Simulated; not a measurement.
# VRb2F6, PBE +U: a self-consistent calculation at fixed positions

Program: an electronic-structure code (development build), plane waves with its own PAW datasets. The cell is a known structure type with other elements put in, at an estimated volume. It was generated, and needn't be a real material.

## Input

Lengths are in Å, energies in eV and positions fractional. Keys for the starting density, mixing and convergence are left out.

```yaml
crystal:
  lattice:
    - [0.0, 4.28519882, 4.28519882]
    - [4.28519882, 0.0, 4.28519882]
    - [4.28519882, 4.28519882, 0.0]
  symmetry: { detect: false, time_reversal: true }
  atoms:
    - { symbol: V, position: [0.0, 0.0, 0.0], spin: 1.0 }
    - { symbol: Rb, position: [0.25, 0.25, 0.25] }
    - { symbol: Rb, position: [0.75, 0.75, 0.75] }
    - { symbol: F, position: [0.776743424, 0.223256576, 0.223256576] }
    - { symbol: F, position: [0.223256576, 0.776743424, 0.776743424] }
    - { symbol: F, position: [0.223256576, 0.776743424, 0.223256576] }
    - { symbol: F, position: [0.776743424, 0.223256576, 0.776743424] }
    - { symbol: F, position: [0.223256576, 0.223256576, 0.776743424] }
    - { symbol: F, position: [0.776743424, 0.776743424, 0.223256576] }
kpoints:
  mp_grid: { grid: [4, 4, 4], shift: [0.0, 0.0, 0.0] }
magnetization:
  spin_polarized: true
scf:
  occupations: { method: gaussian, width: 0.0535 }
hamiltonian:
  pseudopotentials: { kind: paw }
  xc: pbe
  hubbard:
    projectors: all-electron-ortho-atomic
    sites: [{ species: V, l: d, u_eff: 5.69 }]
basis:
  ecutwfc: 420
```

## Result

- Free energy: -14302.6728 eV per cell, -1589.1859 eV per atom (its zero depends on the PAW datasets)
- Energy extrapolated to zero smearing: -14302.6728 eV per cell
- Valence electrons: 73
- k-points at the start of the run: 36
- Spin: collinear
- Total spin moment of the cell: about 1.0 μB

Electrons near each atom are the smooth valence density's integral over a sphere (radii in Å: V 1.40, Rb 1.40, F 0.96). The spheres may overlap, only waves up to 11 Å⁻¹ are summed, and the values aren't ionic charges. The spin moments are the program's own, from other spheres that don't overlap.

| Atom | Electrons | Spin moment, μB |
|---|---|---|
| V 1 | 13.02 | 0.84 |
| Rb 2 | 7.45 | 0.00 |
| Rb 3 | 7.45 | 0.00 |
| F 4 | 6.70 | -0.01 |
| F 5 | 6.70 | -0.01 |
| F 6 | 6.70 | -0.01 |
| F 7 | 6.70 | -0.01 |
| F 8 | 6.70 | 0.00 |
| F 9 | 6.70 | 0.00 |

Eigenvalues of the Hubbard occupation matrices (spin up; spin down):

- V 1 3d: 0.16 0.17 0.30 0.32 0.99; 0.10 0.13 0.14 0.27 0.27

Long-wave Fourier components of the smooth valence density, as its integral over the cell times exp(-iG·r), in electrons:

| h k l | d, Å | Re | Im |
|---|---|---|---|
| 0 0 1 | 4.948 | 16.8 | 0.00 |
| 0 1 0 | 4.948 | 16.8 | 0.00 |
| 1 0 0 | 4.948 | 16.8 | 0.00 |
| 1 1 1 | 4.948 | 16.8 | 0.00 |
| 0 1 1 | 4.285 | 11.3 | 0.00 |
| 1 0 1 | 4.285 | 11.3 | 0.00 |
| 1 1 0 | 4.285 | 11.2 | 0.00 |
| 0 1 -1 | 3.030 | 6.72 | 0.00 |
| 1 0 -1 | 3.030 | 6.72 | 0.00 |
| 1 1 2 | 3.030 | 6.84 | 0.00 |
| 1 2 1 | 3.030 | 6.72 | 0.00 |
| 1 -1 0 | 3.030 | 6.68 | 0.00 |
| 2 1 1 | 3.030 | 6.72 | 0.00 |
| 1 1 -1 | 2.584 | 5.63 | 0.00 |

This state isn't known to be the ground state.
